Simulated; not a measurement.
# Ca3Al7Ag2, a composed functional: a self-consistent calculation at fixed positions

Program: an electronic-structure code (development build), plane waves with its own PAW datasets. The cell is strained, with displaced atoms. It was generated, and needn't be a real material.

## Input

Lengths are in Å, energies in eV and positions fractional. Keys for the starting density, mixing and convergence are left out.

```yaml
crystal:
  lattice:
    - [2.927923, 4.922881, -0.048456]
    - [-2.850075, 4.877935, -0.033863]
    - [-0.049161, -3.342532, 9.101532]
  atoms:
    - { symbol: Ca, position: [0.151801, 0.166402, 0.427917] }
    - { symbol: Ca, position: [0.848864, 0.875555, 0.536786] }
    - { symbol: Al, position: [0.56633, 0.561798, 0.256143] }
    - { symbol: Al, position: [0.111224, 0.569341, 0.244479] }
    - { symbol: Al, position: [0.60513, 0.100521, 0.263213] }
    - { symbol: Al, position: [0.92153, 0.460603, 0.727601] }
    - { symbol: Al, position: [0.388236, 0.418132, 0.737722] }
    - { symbol: Al, position: [0.389771, 0.919837, 0.741424] }
    - { symbol: Al, position: [0.508388, 0.492681, 0.499798] }
    - { symbol: Ca, position: [0.001073, 0.996867, 0.007183] }
    - { symbol: Ag, position: [0.340089, 0.291835, 0.993164] }
    - { symbol: Ag, position: [0.676247, 0.632744, 0.987651] }
kpoints:
  mp_grid: { grid: [4, 4, 2], shift: [0.5, 0.5, 0.0] }
magnetization:
  spin_polarized: false
scf:
  occupations: { method: methfessel_paxton, width: 0.1375 }
  lower_state_search: "off"
hamiltonian:
  pseudopotentials: { kind: paw }
  xc: { exchange: { pbe: 0.37, slater: 0.63 }, correlation: pbesol }
basis:
  ecutwfc: 420
```

## Result

- Free energy: -23915.1402 eV per cell, -1992.9284 eV per atom (its zero depends on the PAW datasets)
- Energy extrapolated to zero smearing: -23915.1398 eV per cell
- Valence electrons: 89
- k-points at the start of the run: 16
- Spin: not polarised

Electrons near each atom are the smooth valence density's integral over a sphere (radii in Å: Ca 1.40, Al 1.40, Ag 1.40). The spheres may overlap, only waves up to 11 Å⁻¹ are summed, and the values aren't ionic charges.

| Atom | Electrons |
|---|---|
| Ca 1 | 8.54 |
| Ca 2 | 8.54 |
| Al 3 | 2.09 |
| Al 4 | 2.05 |
| Al 5 | 2.10 |
| Al 6 | 2.02 |
| Al 7 | 2.04 |
| Al 8 | 2.00 |
| Al 9 | 2.15 |
| Ca 10 | 8.35 |
| Ag 11 | 18.10 |
| Ag 12 | 18.03 |

Long-wave Fourier components of the smooth valence density, as its integral over the cell times exp(-iG·r), in electrons:

| h k l | d, Å | Re | Im |
|---|---|---|---|
| 0 0 1 | 9.073 | 24.6 | -0.19 |
| 1 0 0 | 4.917 | -3.59 | 0.11 |
| 0 1 0 | 4.860 | -3.01 | -4.88 |
| 1 1 -1 | 4.836 | -5.37 | -2.61 |
| 1 0 -1 | 4.722 | -11.9 | 1.80 |
| 0 1 -1 | 4.652 | -10.6 | -0.86 |
| 1 1 0 | 4.585 | -12.9 | -1.64 |
| 0 0 2 | 4.537 | 42.4 | 5.13 |
| 1 0 1 | 4.011 | -16.8 | -1.51 |
| 1 1 -2 | 4.008 | -18.2 | 2.69 |
| 0 1 1 | 3.991 | -17.0 | -3.95 |
| 1 0 -2 | 3.711 | -6.60 | 3.89 |
| 0 1 -2 | 3.667 | -5.73 | -1.14 |
| 1 1 1 | 3.612 | -7.47 | -4.49 |

This state isn't known to be the ground state.
